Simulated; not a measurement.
# H4V2, r2SCAN with spin-orbit coupling: a self-consistent calculation at fixed positions

Program: an electronic-structure code (development build), plane waves with its own PAW datasets. The cell is a known structure type with other elements put in, at an estimated volume. It was generated, and needn't be a real material.

## Input

Lengths are in Å, energies in eV and positions fractional. Keys for the starting density, mixing and convergence are left out.

```yaml
crystal:
  lattice:
    - [4.374141, 0.0, 0.0]
    - [0.0, 4.374141, 0.0]
    - [0.0, 0.0, 2.9251]
  atoms:
    - { symbol: H, position: [0.306, 0.306, 0.0] }
    - { symbol: H, position: [0.194, 0.806, 0.5] }
    - { symbol: H, position: [0.694, 0.694, 0.0] }
    - { symbol: H, position: [0.806, 0.194, 0.5] }
    - { symbol: V, position: [0.0, 0.0, 0.0], spin: 2, spin_axis: [0.0, 0.0, 1.0] }
    - { symbol: V, position: [0.5, 0.5, 0.5], spin: -2, spin_axis: [0.0, 0.0, 1.0] }
kpoints:
  mp_grid: { grid: [4, 4, 6], shift: [0.5, 0.5, 0.0] }
magnetization:
  noncollinear: true
  spin_orbit: true
scf:
  occupations: { method: fermi_dirac, width: 0.0115 }
hamiltonian:
  pseudopotentials: { kind: paw_fr }
  xc: r2scan
basis:
  ecutwfc: 500
```

## Result

- Free energy: -5897.0526 eV per cell, -982.8421 eV per atom (its zero depends on the PAW datasets)
- Energy extrapolated to zero smearing: -5897.0526 eV per cell
- Valence electrons: 30
- k-points at the start of the run: 12
- Spin: spinor wavefunctions
- Total spin moment of the cell: about (0.0, 0.0, 0.0) μB

Electrons near each atom are the smooth valence density's integral over a sphere (radii in Å: H 0.66, V 1.40). The spheres may overlap, only waves up to 11 Å⁻¹ are summed, and the values aren't ionic charges. The spin moments are the program's own, under a smooth weight round each atom that overlaps its neighbours', so an atom can show some of a neighbour's spin and they needn't add up to the total.

| Atom | Electrons | Spin moment (x, y, z), μB |
|---|---|---|
| H 1 | 0.72 | 0.00, 0.00, -0.16 |
| H 2 | 0.72 | 0.00, 0.00, 0.16 |
| H 3 | 0.72 | 0.00, 0.00, -0.16 |
| H 4 | 0.72 | 0.00, 0.00, 0.16 |
| V 5 | 12.02 | 0.00, 0.00, 2.22 |
| V 6 | 12.02 | 0.00, 0.00, -2.22 |

Long-wave Fourier components of the smooth valence density, as its integral over the cell times exp(-iG·r), in electrons:

| h k l | d, Å | Re | Im |
|---|---|---|---|
| 1 1 0 | 3.093 | 17.3 | 0.00 |
| 1 -1 0 | 3.093 | 17.3 | 0.00 |
| 0 1 1 | 2.432 | 13.2 | 0.00 |
| 0 1 -1 | 2.432 | 13.2 | 0.00 |
| 1 0 1 | 2.432 | 13.2 | 0.00 |
| 1 0 -1 | 2.432 | 13.2 | 0.00 |
| 0 2 0 | 2.187 | 11.1 | 0.00 |
| 2 0 0 | 2.187 | 11.1 | 0.00 |
| 1 1 1 | 2.125 | -1.84 | 0.00 |
| 1 1 -1 | 2.125 | -1.84 | 0.00 |
| 1 -1 1 | 2.125 | 1.84 | 0.00 |
| 1 -1 -1 | 2.125 | 1.84 | 0.00 |
| 1 2 0 | 1.956 | 1.13 | 0.00 |
| 1 -2 0 | 1.956 | -1.13 | 0.00 |

This state isn't known to be the ground state.
